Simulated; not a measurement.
# Cr2, a composed functional: a self-consistent calculation at fixed positions

Program: an electronic-structure code (development build), plane waves with its own PAW datasets. The cell is a known structure type with other elements put in, at an estimated volume. It was generated, and needn't be a real material.

## Input

Lengths are in Å, energies in eV and positions fractional. Keys for the starting density, mixing and convergence are left out.

```yaml
crystal:
  lattice:
    - [2.595064, 0.0, 0.0]
    - [1.297532, -3.637563, 0.0]
    - [0.0, 0.0, -2.836673]
  atoms:
    - { symbol: Cr, position: [0.133, 0.734, 0.75], spin: 3.0 }
    - { symbol: Cr, position: [0.867, 0.266, 0.25], spin: -3.0 }
kpoints:
  mp_grid: { grid: [7, 5, 6], shift: [0, 0, 0] }
magnetization:
  spin_polarized: true
scf:
  occupations: { method: fermi_dirac }
hamiltonian:
  pseudopotentials: { kind: paw }
  xc: { exchange: pbe, correlation: pbe, exx: { coeff: 0.167 } }
basis:
  ecutwfc: 420
```

## Result

- Free energy: -6752.6447 eV per cell, -3376.3224 eV per atom (its zero depends on the PAW datasets)
- Energy extrapolated to zero smearing: -6752.6394 eV per cell
- Valence electrons: 28
- k-points at the start of the run: 72
- Spin: collinear
- Total spin moment of the cell: about 0.0 μB

Electrons near each atom are the smooth valence density's integral over a sphere (radii in Å: Cr 1.40). The spheres may overlap, only waves up to 11 Å⁻¹ are summed, and the values aren't ionic charges. The spin moments are the program's own, from other spheres that don't overlap.

| Atom | Electrons | Spin moment, μB |
|---|---|---|
| Cr 1 | 13.67 | 3.03 |
| Cr 2 | 13.67 | -3.03 |

Long-wave Fourier components of the smooth valence density, as its integral over the cell times exp(-iG·r), in electrons:

| h k l | d, Å | Re | Im |
|---|---|---|---|
| 0 1 0 | 3.638 | -2.13 | 0.00 |
| 1 0 0 | 2.444 | 10.8 | 0.00 |
| 1 1 0 | 2.444 | 10.8 | 0.00 |
| 0 1 1 | 2.237 | -14.7 | 0.00 |
| 0 1 -1 | 2.237 | 14.7 | 0.00 |
| 1 0 1 | 1.852 | 9.04 | 0.00 |
| 1 0 -1 | 1.852 | -9.04 | 0.00 |
| 1 1 1 | 1.852 | -9.04 | 0.00 |
| 1 1 -1 | 1.852 | 9.04 | 0.00 |
| 0 2 0 | 1.819 | -11.5 | 0.00 |
| 1 2 0 | 1.772 | -9.25 | 0.00 |
| 1 -1 0 | 1.772 | -9.26 | 0.00 |
| 0 2 1 | 1.531 | 1.90 | 0.00 |
| 0 2 -1 | 1.531 | -1.90 | 0.00 |

This state isn't known to be the ground state.
